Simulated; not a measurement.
# K2H2, a composed functional: a self-consistent calculation at fixed positions

Program: an electronic-structure code (development build), plane waves with its own PAW datasets. The cell is a slab in vacuum. It was generated, and needn't be a real material.

## Input

Lengths are in Å, energies in eV and positions fractional. Keys for the starting density, mixing and convergence are left out.

```yaml
crystal:
  lattice:
    - [4.054405, 0.0, 0.0]
    - [-2.06821, 3.508869, 0.0]
    - [0.0, 0.0, 21.86328218]
  atoms:
    - { symbol: K, position: [0.134142, 0.993424, 0.38877969] }
    - { symbol: K, position: [0.498293, 0.607983, 0.53938678] }
    - { symbol: H, position: [0.813148, 0.315795, 0.47250714] }
    - { symbol: H, position: [0.127821, 0.936264, 0.61122031] }
kpoints:
  mp_grid: { grid: [5, 5, 1], shift: [0.0, 0.5, 0.0] }
magnetization:
  spin_polarized: false
scf:
  occupations: { method: fermi_dirac }
  lower_state_search: "off"
hamiltonian:
  pseudopotentials: { kind: paw }
  xc: { exchange: rpbe, correlation: lyp }
efield:
  axis: 3
  dipole_correction: true
basis:
  ecutwfc: 420
```

## Result

- Free energy: -3117.6624 eV per cell, -779.4156 eV per atom (its zero depends on the PAW datasets)
- Energy extrapolated to zero smearing: -3117.6101 eV per cell
- Valence electrons: 20
- k-points at the start of the run: 13
- Spin: not polarised

Electrons near each atom are the smooth valence density's integral over a sphere (radii in Å: K 1.40, H 0.66). The spheres may overlap, only waves up to 11 Å⁻¹ are summed, and the values aren't ionic charges.

| Atom | Electrons |
|---|---|
| K 1 | 7.81 |
| K 2 | 7.83 |
| H 3 | 0.62 |
| H 4 | 0.55 |

Long-wave Fourier components of the smooth valence density, as its integral over the cell times exp(-iG·r), in electrons:

| h k l | d, Å | Re | Im |
|---|---|---|---|
| 0 0 1 | 21.863 | -17.1 | -2.97 |
| 0 0 2 | 10.932 | 9.98 | 3.54 |
| 0 0 3 | 7.288 | -2.28 | -1.10 |
| 0 0 4 | 5.466 | -2.86 | -3.16 |
| 0 0 5 | 4.373 | 4.16 | 7.23 |
| 0 0 6 | 3.644 | -2.39 | -9.34 |
| 1 -1 0 | 3.528 | 7.37 | -1.60 |
| 0 1 0 | 3.509 | 1.64 | 3.25 |
| 1 0 0 | 3.493 | -0.94 | -4.01 |
| 1 -1 1 | 3.483 | -9.49 | -0.38 |
| 1 -1 -1 | 3.483 | -3.07 | 1.34 |
| 0 1 1 | 3.465 | -1.36 | -7.14 |
| 0 1 -1 | 3.465 | 0.84 | 1.14 |
| 1 0 1 | 3.449 | -0.35 | -0.63 |

This state isn't known to be the ground state.
